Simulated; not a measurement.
# AsIRu2, r2SCAN: a self-consistent calculation at fixed positions

Program: an electronic-structure code (development build), plane waves with its own PAW datasets. The cell is a known structure type with other elements put in, at an estimated volume. It was generated, and needn't be a real material.

## Input

Lengths are in Å, energies in eV and positions fractional. Keys for the starting density, mixing and convergence are left out.

```yaml
crystal:
  lattice:
    - [2.011678, 3.484326, 0.0]
    - [-2.011678, 3.484326, 0.0]
    - [-2.011678, 1.161439, 6.798622]
  atoms:
    - { symbol: As, position: [0.5, 0.0, 0.5] }
    - { symbol: I, position: [0.0, 0.0, 0.0] }
    - { symbol: Ru, position: [0.2313, 0.5374, 0.6939] }
    - { symbol: Ru, position: [0.7687, 0.4626, 0.3061] }
kpoints:
  mp_grid: { grid: [5, 6, 3], shift: [0.0, 0.0, 0.0] }
magnetization:
  spin_polarized: false
scf:
  occupations: { method: cold, width: 0.0287 }
  lower_state_search: "off"
hamiltonian:
  pseudopotentials: { kind: paw }
  xc: r2scan
basis:
  ecutwfc: 500
```

## Result

- Free energy: -24170.8762 eV per cell, -6042.7191 eV per atom (its zero depends on the PAW datasets)
- Energy extrapolated to zero smearing: -24170.8761 eV per cell
- Valence electrons: 64
- k-points at the start of the run: 46
- Spin: not polarised

Electrons near each atom are the smooth valence density's integral over a sphere (radii in Å: As 1.40, I 1.40, Ru 1.40). The spheres may overlap, only waves up to 11 Å⁻¹ are summed, and the values aren't ionic charges.

| Atom | Electrons |
|---|---|
| As 1 | 14.04 |
| I 2 | 15.02 |
| Ru 3 | 14.75 |
| Ru 4 | 14.75 |

Long-wave Fourier components of the smooth valence density, as its integral over the cell times exp(-iG·r), in electrons:

| h k l | d, Å | Re | Im |
|---|---|---|---|
| 0 0 1 | 6.799 | -8.53 | 0.00 |
| 1 0 0 | 3.435 | 2.85 | 0.00 |
| 0 1 1 | 3.435 | 2.85 | 0.00 |
| 1 1 0 | 3.435 | 2.85 | 0.00 |
| 0 0 2 | 3.399 | 5.74 | 0.00 |
| 0 1 0 | 3.297 | 1.17 | 0.00 |
| 1 0 -1 | 3.297 | 1.18 | 0.00 |
| 1 1 1 | 3.297 | 1.17 | 0.00 |
| 0 1 2 | 2.877 | 35.9 | 0.00 |
| 1 0 1 | 2.877 | 35.9 | 0.00 |
| 1 1 -1 | 2.877 | 35.9 | 0.00 |
| 0 1 -1 | 2.649 | 9.39 | 0.00 |
| 1 0 -2 | 2.649 | 9.39 | 0.00 |
| 1 1 2 | 2.649 | 9.39 | 0.00 |

This state isn't known to be the ground state.
